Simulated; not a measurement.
# Eu2Bi4Mg4, PBE: a self-consistent calculation at fixed positions

Program: an electronic-structure code (development build), plane waves with its own PAW datasets. The cell is strained, with displaced atoms. It was generated, and needn't be a real material.

## Input

Lengths are in Å, energies in eV and positions fractional. Keys for the starting density, mixing and convergence are left out.

```yaml
crystal:
  lattice:
    - [7.125349, 4.16748, -0.076012]
    - [-2.41179, 4.231, -0.029351]
    - [4.730253, -0.109543, 7.774223]
  atoms:
    - { symbol: Eu, position: [0.003351, 0.001001, 0.995745] }
    - { symbol: Eu, position: [0.502629, 0.491091, 0.993364] }
    - { symbol: Bi, position: [0.21524, 0.138188, 0.242963] }
    - { symbol: Bi, position: [0.701742, 0.632866, 0.249837] }
    - { symbol: Bi, position: [0.293591, 0.387001, 0.747158] }
    - { symbol: Bi, position: [0.801877, 0.87242, 0.752239] }
    - { symbol: Mg, position: [0.02115, 0.309894, 0.627326] }
    - { symbol: Mg, position: [0.517966, 0.824881, 0.627311] }
    - { symbol: Mg, position: [0.48924, 0.17413, 0.362836] }
    - { symbol: Mg, position: [0.965892, 0.680164, 0.380854] }
kpoints:
  mp_grid: { grid: [3, 4, 3], shift: [0.5, 0.5, 0.5] }
magnetization:
  spin_polarized: false
scf:
  occupations: { method: fermi_dirac }
  lower_state_search: "off"
hamiltonian:
  pseudopotentials: { kind: paw }
  xc: pbe
basis:
  ecutwfc: 420
```

## Result

- Free energy: -74806.0677 eV per cell, -7480.6068 eV per atom (its zero depends on the PAW datasets)
- Energy extrapolated to zero smearing: -74805.1134 eV per cell
- Valence electrons: 134
- k-points at the start of the run: 18
- Spin: not polarised

Electrons near each atom are the smooth valence density's integral over a sphere (radii in Å: Eu 1.40, Bi 1.40, Mg 1.40). The spheres may overlap, only waves up to 11 Å⁻¹ are summed, and the values aren't ionic charges.

| Atom | Electrons |
|---|---|
| Eu 1 | 14.71 |
| Eu 2 | 14.71 |
| Bi 3 | 13.01 |
| Bi 4 | 13.03 |
| Bi 5 | 13.03 |
| Bi 6 | 13.03 |
| Mg 7 | 8.86 |
| Mg 8 | 8.85 |
| Mg 9 | 8.87 |
| Mg 10 | 8.84 |

Long-wave Fourier components of the smooth valence density, as its integral over the cell times exp(-iG·r), in electrons:

| h k l | d, Å | Re | Im |
|---|---|---|---|
| 0 0 1 | 7.796 | 5.29 | 0.99 |
| 1 0 0 | 7.350 | -0.64 | 0.56 |
| 1 0 1 | 7.239 | 0.56 | 1.24 |
| 0 1 -1 | 4.664 | 1.43 | -0.83 |
| 0 1 0 | 4.632 | 0.02 | -0.48 |
| 1 0 -1 | 4.435 | -1.12 | -2.99 |
| 1 0 2 | 4.362 | -0.73 | 0.07 |
| 1 1 0 | 4.214 | -14.2 | 1.16 |
| 1 -1 1 | 4.174 | -10.2 | -1.00 |
| 2 0 1 | 4.127 | -13.8 | 0.28 |
| 0 0 2 | 3.898 | -18.0 | 0.52 |
| 1 1 -1 | 3.738 | 49.2 | -3.38 |
| 1 -1 2 | 3.681 | 17.7 | -1.31 |
| 1 -1 0 | 3.678 | 47.2 | 0.08 |

This state isn't known to be the ground state.
